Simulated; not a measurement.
# Tl2Sn2, HSE06 with spin-orbit coupling: a self-consistent calculation at fixed positions

Program: an electronic-structure code (development build), plane waves with its own PAW datasets. The cell is strained, with displaced atoms. It was generated, and needn't be a real material.

## Input

Lengths are in Å, energies in eV and positions fractional. Keys for the starting density, mixing and convergence are left out.

```yaml
crystal:
  lattice:
    - [5.068014, -0.039291, -0.032578]
    - [-0.039291, 5.048288, 0.001994]
    - [-0.027881, 0.001707, 4.563755]
  atoms:
    - { symbol: Tl, position: [0.504791, 0.413773, 0.994524] }
    - { symbol: Sn, position: [0.020752, 0.460942, 0.503503] }
    - { symbol: Sn, position: [0.482672, 0.014356, 0.509314] }
    - { symbol: Tl, position: [0.936668, 0.98308, 0.035362] }
kpoints:
  mp_grid: { grid: [2, 2, 2], shift: [0, 0, 0] }
magnetization:
  noncollinear: true
  spin_orbit: true
scf:
  occupations: { method: fermi_dirac }
hamiltonian:
  pseudopotentials: { kind: paw_fr }
  xc: hse06
basis:
  ecutwfc: 420
```

## Result

The hybrid ran on the mesh above. Its free energy and density were then corrected to a 4×4×4 mesh, by adding the change that a PBE run showed between the two meshes.

- Free energy: -34965.6071 eV per cell, -8741.4018 eV per atom (its zero depends on the PAW datasets)
- Valence electrons: 54
- k-points at the start of the run: 8
- Spin: spinor wavefunctions, with every site's spin moment under 0.01 μB

Electrons near each atom are the smooth valence density's integral over a sphere (radii in Å: Tl 1.40, Sn 1.40). The spheres may overlap, only waves up to 11 Å⁻¹ are summed, and the values aren't ionic charges.

| Atom | Electrons |
|---|---|
| Tl 1 | 11.31 |
| Sn 2 | 12.04 |
| Sn 3 | 12.09 |
| Tl 4 | 11.28 |

Long-wave Fourier components of the smooth valence density, as its integral over the cell times exp(-iG·r), in electrons:

| h k l | d, Å | Re | Im |
|---|---|---|---|
| 1 0 0 | 5.067 | -0.82 | 1.55 |
| 0 1 0 | 5.048 | 1.69 | -7.86 |
| 0 0 1 | 4.564 | -2.34 | -0.93 |
| 1 -1 0 | 3.604 | -3.02 | -0.51 |
| 1 1 0 | 3.549 | -4.21 | 6.65 |
| 1 0 -1 | 3.412 | -1.51 | 7.52 |
| 0 1 1 | 3.386 | 1.07 | -1.82 |
| 0 1 -1 | 3.384 | 0.24 | 1.38 |
| 1 0 1 | 3.370 | -0.02 | 3.12 |
| 1 -1 -1 | 2.841 | 25.6 | -1.21 |
| 1 -1 1 | 2.816 | 26.5 | -4.73 |
| 1 1 -1 | 2.813 | 25.7 | 8.85 |
| 1 1 1 | 2.790 | 26.7 | 5.47 |
| 2 0 0 | 2.534 | 22.9 | 3.38 |

This state isn't known to be the ground state.
